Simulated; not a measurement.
# Re2Sn2Si2, a composed functional: a self-consistent calculation at fixed positions

Program: an electronic-structure code (development build), plane waves with its own PAW datasets. The cell is a known structure type with other elements put in, at an estimated volume. It was generated, and needn't be a real material.

## Input

Lengths are in Å, energies in eV and positions fractional. Keys for the starting density, mixing and convergence are left out.

```yaml
crystal:
  lattice:
    - [3.35253956, 0.0, 0.0]
    - [0.0, 3.35253956, 0.0]
    - [0.0, 0.0, 8.4532443]
  atoms:
    - { symbol: Re, position: [0.75, 0.75, 0.73063] }
    - { symbol: Re, position: [0.25, 0.25, 0.26937] }
    - { symbol: Sn, position: [0.25, 0.25, 0.9146] }
    - { symbol: Sn, position: [0.75, 0.75, 0.0854] }
    - { symbol: Si, position: [0.75, 0.75, 0.4152] }
    - { symbol: Si, position: [0.25, 0.25, 0.5848] }
kpoints:
  mp_grid: { grid: [5, 5, 2], shift: [0.5, 0.5, 0.0] }
magnetization:
  spin_polarized: false
scf:
  occupations: { method: fermi_dirac, width: 0.0279 }
  lower_state_search: "off"
hamiltonian:
  pseudopotentials: { kind: paw }
  xc: { exchange: rpbe, correlation: lyp }
basis:
  ecutwfc: 420
```

## Result

- Free energy: -35068.5830 eV per cell, -5844.7638 eV per atom (its zero depends on the PAW datasets)
- Energy extrapolated to zero smearing: -35068.5779 eV per cell
- Valence electrons: 66
- k-points at the start of the run: 12
- Spin: not polarised

Electrons near each atom are the smooth valence density's integral over a sphere (radii in Å: Re 1.40, Sn 1.40, Si 1.40). The spheres may overlap, only waves up to 11 Å⁻¹ are summed, and the values aren't ionic charges.

| Atom | Electrons |
|---|---|
| Re 1 | 13.74 |
| Re 2 | 13.74 |
| Sn 3 | 12.72 |
| Sn 4 | 12.72 |
| Si 5 | 3.55 |
| Si 6 | 3.55 |

Long-wave Fourier components of the smooth valence density, as its integral over the cell times exp(-iG·r), in electrons:

| h k l | d, Å | Re | Im |
|---|---|---|---|
| 0 0 1 | 8.453 | 12.9 | 0.00 |
| 0 0 2 | 4.227 | -9.33 | 0.00 |
| 0 1 1 | 3.116 | -7.28 | 0.00 |
| 0 1 -1 | 3.116 | 7.28 | 0.00 |
| 1 0 1 | 3.116 | -7.28 | 0.00 |
| 1 0 -1 | 3.116 | 7.28 | 0.00 |
| 0 0 3 | 2.818 | 5.07 | 0.00 |
| 0 1 2 | 2.627 | 14.9 | 0.00 |
| 0 1 -2 | 2.627 | -14.9 | 0.00 |
| 1 0 2 | 2.627 | 14.9 | 0.00 |
| 1 0 -2 | 2.627 | -14.9 | 0.00 |
| 1 1 0 | 2.371 | -25.9 | 0.00 |
| 1 -1 0 | 2.371 | 25.9 | 0.00 |
| 1 1 1 | 2.283 | -8.71 | 0.00 |

This state isn't known to be the ground state.
